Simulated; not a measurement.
# AlC4O4, PBE: a self-consistent calculation at fixed positions

Program: an electronic-structure code (development build), plane waves with its own PAW datasets. The system is an isolated atom, molecule or cluster in a periodic box.

## Input

Lengths are in Å, energies in eV and positions fractional. Keys for the starting density, mixing and convergence are left out.

```yaml
crystal:
  lattice:
    - [11.02584, 0.0, 0.0]
    - [0.0, 11.069451, 0.0]
    - [0.0, 0.0, 11.217558]
  atoms:
    - { symbol: Al, position: [0.513104185, 0.484898843, 0.489053952] }
    - { symbol: C, position: [0.606998581, 0.393732736, 0.391629072] }
    - { symbol: O, position: [0.666171232, 0.333127958, 0.322338371] }
    - { symbol: C, position: [0.608247208, 0.556888975, 0.601559282] }
    - { symbol: O, position: [0.672056764, 0.599399435, 0.677661629] }
    - { symbol: C, position: [0.399690628, 0.387179967, 0.565507097] }
    - { symbol: O, position: [0.327943236, 0.32665119, 0.609824123] }
    - { symbol: C, position: [0.438995104, 0.602645288, 0.398934776] }
    - { symbol: O, position: [0.389587532, 0.67334881, 0.347467098] }
kpoints:
  mp_grid: { grid: [1, 1, 1], shift: [0.0, 0.0, 0.0] }
magnetization:
  spin_polarized: false
scf:
  occupations: { method: fermi_dirac, width: 0.0444 }
  lower_state_search: "off"
hamiltonian:
  pseudopotentials: { kind: paw }
  xc: pbe
basis:
  ecutwfc: 420
```

## Result

- Free energy: -3800.8948 eV per cell, -422.3216 eV per atom (its zero depends on the PAW datasets)
- Energy extrapolated to zero smearing: -3800.8057 eV per cell
- Valence electrons: 43
- k-points at the start of the run: 1
- Spin: not polarised

Electrons near each atom are the smooth valence density's integral over a sphere (radii in Å: Al 1.40, C 1.06, O 0.95). The spheres may overlap, only waves up to 11 Å⁻¹ are summed, and the values aren't ionic charges.

| Atom | Electrons |
|---|---|
| Al 1 | 3.72 |
| C 2 | 4.60 |
| O 3 | 5.83 |
| C 4 | 4.65 |
| O 5 | 5.86 |
| C 6 | 4.89 |
| O 7 | 5.95 |
| C 8 | 5.10 |
| O 9 | 6.03 |

Long-wave Fourier components of the smooth valence density, as its integral over the cell times exp(-iG·r), in electrons:

| h k l | d, Å | Re | Im |
|---|---|---|---|
| 0 0 1 | 11.218 | -28.2 | -2.10 |
| 0 1 0 | 11.069 | -28.1 | -3.17 |
| 1 0 0 | 11.026 | -28.0 | 2.76 |
| 0 1 1 | 7.879 | 18.8 | 2.48 |
| 0 1 -1 | 7.879 | 19.0 | 3.70 |
| 1 0 1 | 7.863 | 19.4 | 3.98 |
| 1 0 -1 | 7.863 | 18.9 | -2.31 |
| 1 1 0 | 7.812 | 19.1 | -3.72 |
| 1 -1 0 | 7.812 | 18.8 | -4.32 |
| 1 1 1 | 6.410 | -12.0 | -14.8 |
| 1 1 -1 | 6.410 | -12.5 | 15.1 |
| 1 -1 1 | 6.410 | -11.8 | 15.2 |
| 1 -1 -1 | 6.410 | -17.2 | -11.4 |
| 0 0 2 | 5.609 | -0.89 | 0.83 |

This state isn't known to be the ground state.
